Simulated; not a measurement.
# Lu2Sr2Cu2S6, a composed functional: a self-consistent calculation at fixed positions

Program: an electronic-structure code (development build), plane waves with its own PAW datasets. The cell is strained, with displaced atoms. It was generated, and needn't be a real material.

## Input

Lengths are in Å, energies in eV and positions fractional. Keys for the starting density, mixing and convergence are left out.

```yaml
crystal:
  lattice:
    - [3.912305, -0.023665, -0.008494]
    - [1.995333, -6.461404, -0.000756]
    - [0.021762, 0.005403, -9.955895]
  atoms:
    - { symbol: Lu, position: [0.036847, 0.9698, 0.995008] }
    - { symbol: Lu, position: [0.002193, 0.038174, 0.501851] }
    - { symbol: Sr, position: [0.726509, 0.532029, 0.745025] }
    - { symbol: Sr, position: [0.20003, 0.515871, 0.231801] }
    - { symbol: Cu, position: [0.408501, 0.086236, 0.745205] }
    - { symbol: Cu, position: [0.549669, 0.893067, 0.264424] }
    - { symbol: S, position: [0.415764, 0.257947, 0.930836] }
    - { symbol: S, position: [0.635616, 0.751204, 0.445972] }
    - { symbol: S, position: [0.658207, 0.782934, 0.046428] }
    - { symbol: S, position: [0.309188, 0.260848, 0.577637] }
    - { symbol: S, position: [0.122798, 0.852875, 0.744974] }
    - { symbol: S, position: [0.85487, 0.170856, 0.273283] }
kpoints:
  mp_grid: { grid: [5, 3, 2], shift: [0.0, 0.5, 0.0] }
magnetization:
  spin_polarized: false
scf:
  occupations: { method: fermi_dirac }
  lower_state_search: "off"
hamiltonian:
  pseudopotentials: { kind: paw }
  xc: { exchange: { pbe: 0.62, slater: 0.38 }, correlation: vwn5 }
basis:
  ecutwfc: 420
```

## Result

- Free energy: -55110.2082 eV per cell, -4592.5174 eV per atom (its zero depends on the PAW datasets)
- Energy extrapolated to zero smearing: -55110.2082 eV per cell
- Valence electrons: 144
- k-points at the start of the run: 16
- Spin: not polarised

Electrons near each atom are the smooth valence density's integral over a sphere (radii in Å: Lu 1.40, Sr 1.40, Cu 1.40, S 1.32). The spheres may overlap, only waves up to 11 Å⁻¹ are summed, and the values aren't ionic charges.

| Atom | Electrons |
|---|---|
| Lu 1 | 23.17 |
| Lu 2 | 23.17 |
| Sr 3 | 8.06 |
| Sr 4 | 8.01 |
| Cu 5 | 19.28 |
| Cu 6 | 18.95 |
| S 7 | 5.48 |
| S 8 | 5.62 |
| S 9 | 5.73 |
| S 10 | 5.81 |
| S 11 | 5.61 |
| S 12 | 5.47 |

Long-wave Fourier components of the smooth valence density, as its integral over the cell times exp(-iG·r), in electrons:

| h k l | d, Å | Re | Im |
|---|---|---|---|
| 0 0 1 | 9.956 | -2.31 | 2.75 |
| 0 1 0 | 6.449 | 63.3 | 2.61 |
| 0 1 -1 | 5.416 | -19.5 | 6.49 |
| 0 1 1 | 5.410 | 16.5 | 11.2 |
| 0 0 2 | 4.978 | -1.34 | 2.03 |
| 0 1 -2 | 3.943 | 22.1 | -6.68 |
| 0 1 2 | 3.938 | 18.4 | 1.27 |
| 1 1 0 | 3.756 | 1.57 | -10.8 |
| 1 0 0 | 3.731 | 6.39 | -7.32 |
| 1 1 1 | 3.519 | 4.11 | 8.09 |
| 1 1 -1 | 3.510 | 0.54 | 7.35 |
| 1 0 1 | 3.499 | 11.6 | -3.82 |
| 1 0 -1 | 3.489 | -12.0 | -3.50 |
| 0 0 3 | 3.319 | 6.70 | 2.37 |

This state isn't known to be the ground state.
